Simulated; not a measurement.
# O3PbTi, PBE with spin-orbit coupling: a self-consistent calculation at fixed positions

Program: an electronic-structure code (development build), plane waves with its own PAW datasets. The cell is strained, with displaced atoms. It was generated, and needn't be a real material.

## Input

Lengths are in Å, energies in eV and positions fractional. Keys for the starting density, mixing and convergence are left out.

```yaml
crystal:
  lattice:
    - [3.91286113, 0.02635095, 0.01786598]
    - [0.02635095, 3.97298888, -0.03277828]
    - [0.01892268, -0.03471699, 4.23703071]
  atoms:
    - { symbol: O, position: [0.50496066, 0.00380475, 0.61412065] }
    - { symbol: O, position: [0.9992682, 0.50338317, 0.60968919] }
    - { symbol: O, position: [0.49855232, 0.49986607, 0.13382956] }
    - { symbol: Pb, position: [0.00333977, 0.99977158, 0.00015109] }
    - { symbol: Ti, position: [0.49947714, 0.50006571, 0.52980621], spin: 1, spin_axis: [0.00447, -0.00819, 0.99996] }
kpoints:
  mp_grid: { grid: [5, 5, 4], shift: [0.0, 0.0, 0.5] }
magnetization:
  noncollinear: true
  spin_orbit: true
scf:
  occupations: { method: fermi_dirac }
hamiltonian:
  pseudopotentials: { kind: paw_fr }
  xc: pbe
basis:
  ecutwfc: 420
```

## Result

- Free energy: -16150.8196 eV per cell, -3230.1639 eV per atom (its zero depends on the PAW datasets)
- Energy extrapolated to zero smearing: -16150.8196 eV per cell
- Valence electrons: 44
- k-points at the start of the run: 100
- Spin: spinor wavefunctions, with every site's spin moment under 0.01 μB

Electrons near each atom are the smooth valence density's integral over a sphere (radii in Å: O 0.95, Pb 1.40, Ti 1.40). The spheres may overlap, only waves up to 11 Å⁻¹ are summed, and the values aren't ionic charges.

| Atom | Electrons |
|---|---|
| O 1 | 5.67 |
| O 2 | 5.69 |
| O 3 | 5.74 |
| Pb 4 | 11.82 |
| Ti 5 | 12.22 |

Long-wave Fourier components of the smooth valence density, as the integral over the cell of the density times exp(-iG·r), in electrons:

| h k l | d, Å | Re | Im |
|---|---|---|---|
| 0 0 1 | 4.237 | -3.52 | 4.49 |
| 0 1 0 | 3.972 | -4.34 | -0.01 |
| 1 0 0 | 3.913 | -4.33 | -0.08 |
| 0 1 -1 | 2.922 | 11.3 | -2.06 |
| 1 0 1 | 2.888 | 10.9 | 1.60 |
| 0 1 1 | 2.874 | 11.1 | 2.06 |
| 1 0 -1 | 2.861 | 11.1 | -2.13 |
| 1 1 0 | 2.806 | 9.43 | 0.24 |
| 1 -1 0 | 2.769 | 9.29 | -0.17 |
| 1 1 -1 | 2.345 | 8.06 | 6.19 |
| 1 -1 1 | 2.337 | 7.94 | -6.54 |
| 1 1 1 | 2.334 | 7.71 | -6.76 |
| 1 -1 -1 | 2.299 | 7.63 | 6.29 |
| 0 0 2 | 2.118 | 10.2 | -11.6 |

This state isn't known to be the ground state.
